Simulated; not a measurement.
# PdHgCl6Cs2, PBE: a self-consistent calculation at fixed positions

Program: an electronic-structure code (development build), plane waves with its own PAW datasets. The cell is strained, with displaced atoms. It was generated, and needn't be a real material.

## Input

Lengths are in Å, energies in eV and positions fractional. Keys for the starting density, mixing and convergence are left out.

```yaml
crystal:
  lattice:
    - [-0.060012, 7.571055, -0.025175]
    - [7.610635, -0.060012, -6.7e-05]
    - [3.775361, 3.773939, -5.478528]
  atoms:
    - { symbol: Pd, position: [0.003729, 0.012984, 0.006199] }
    - { symbol: Hg, position: [0.492823, 0.517629, 0.96843] }
    - { symbol: Cl, position: [0.305914, 0.261284, 0.415572] }
    - { symbol: Cl, position: [0.721067, 0.721446, 0.576208] }
    - { symbol: Cs, position: [0.745374, 0.214296, 0.525933] }
    - { symbol: Cs, position: [0.267703, 0.789122, 0.471407] }
    - { symbol: Cl, position: [0.20937, 0.192455, 0.00252] }
    - { symbol: Cl, position: [0.245836, 0.789097, 0.985586] }
    - { symbol: Cl, position: [0.78079, 0.71648, 0.078776] }
    - { symbol: Cl, position: [0.813207, 0.225848, 0.981799] }
kpoints:
  mp_grid: { grid: [3, 3, 4], shift: [0.5, 0.5, 0.5] }
magnetization:
  spin_polarized: false
scf:
  occupations: { method: fermi_dirac }
  lower_state_search: "off"
hamiltonian:
  pseudopotentials: { kind: paw }
  xc: pbe
basis:
  ecutwfc: 420
```

## Result

- Free energy: -38615.2945 eV per cell, -3861.5295 eV per atom (its zero depends on the PAW datasets)
- Energy extrapolated to zero smearing: -38615.2940 eV per cell
- Valence electrons: 98
- k-points at the start of the run: 18
- Spin: not polarised

Electrons near each atom are the smooth valence density's integral over a sphere (radii in Å: Pd 1.40, Hg 1.40, Cl 1.28, Cs 1.40). The spheres may overlap, only waves up to 11 Å⁻¹ are summed, and the values aren't ionic charges.

| Atom | Electrons |
|---|---|
| Pd 1 | 17.63 |
| Hg 2 | 18.65 |
| Cl 3 | 6.17 |
| Cl 4 | 6.35 |
| Cs 5 | 6.68 |
| Cs 6 | 6.68 |
| Cl 7 | 6.48 |
| Cl 8 | 6.19 |
| Cl 9 | 6.20 |
| Cl 10 | 6.30 |

Long-wave Fourier components of the smooth valence density, as its integral over the cell times exp(-iG·r), in electrons:

| h k l | d, Å | Re | Im |
|---|---|---|---|
| 0 1 1 | 6.246 | -0.62 | -3.44 |
| 0 1 0 | 6.245 | 3.36 | 0.69 |
| 1 0 1 | 6.243 | 2.47 | -6.33 |
| 1 0 0 | 6.204 | -0.44 | -1.24 |
| 0 0 1 | 5.466 | 32.2 | 0.68 |
| 1 -1 0 | 5.410 | 31.8 | 0.91 |
| 1 1 1 | 5.325 | 32.6 | -1.58 |
| 1 -1 1 | 3.854 | 26.0 | 2.26 |
| 1 -1 -1 | 3.836 | 30.7 | 3.60 |
| 1 1 2 | 3.823 | 31.1 | 2.85 |
| 1 1 0 | 3.805 | 28.3 | -7.45 |
| 0 2 1 | 3.805 | 28.3 | -4.71 |
| 2 0 1 | 3.785 | 29.9 | 4.69 |
| 1 0 2 | 3.292 | 13.6 | -9.56 |

This state isn't known to be the ground state.
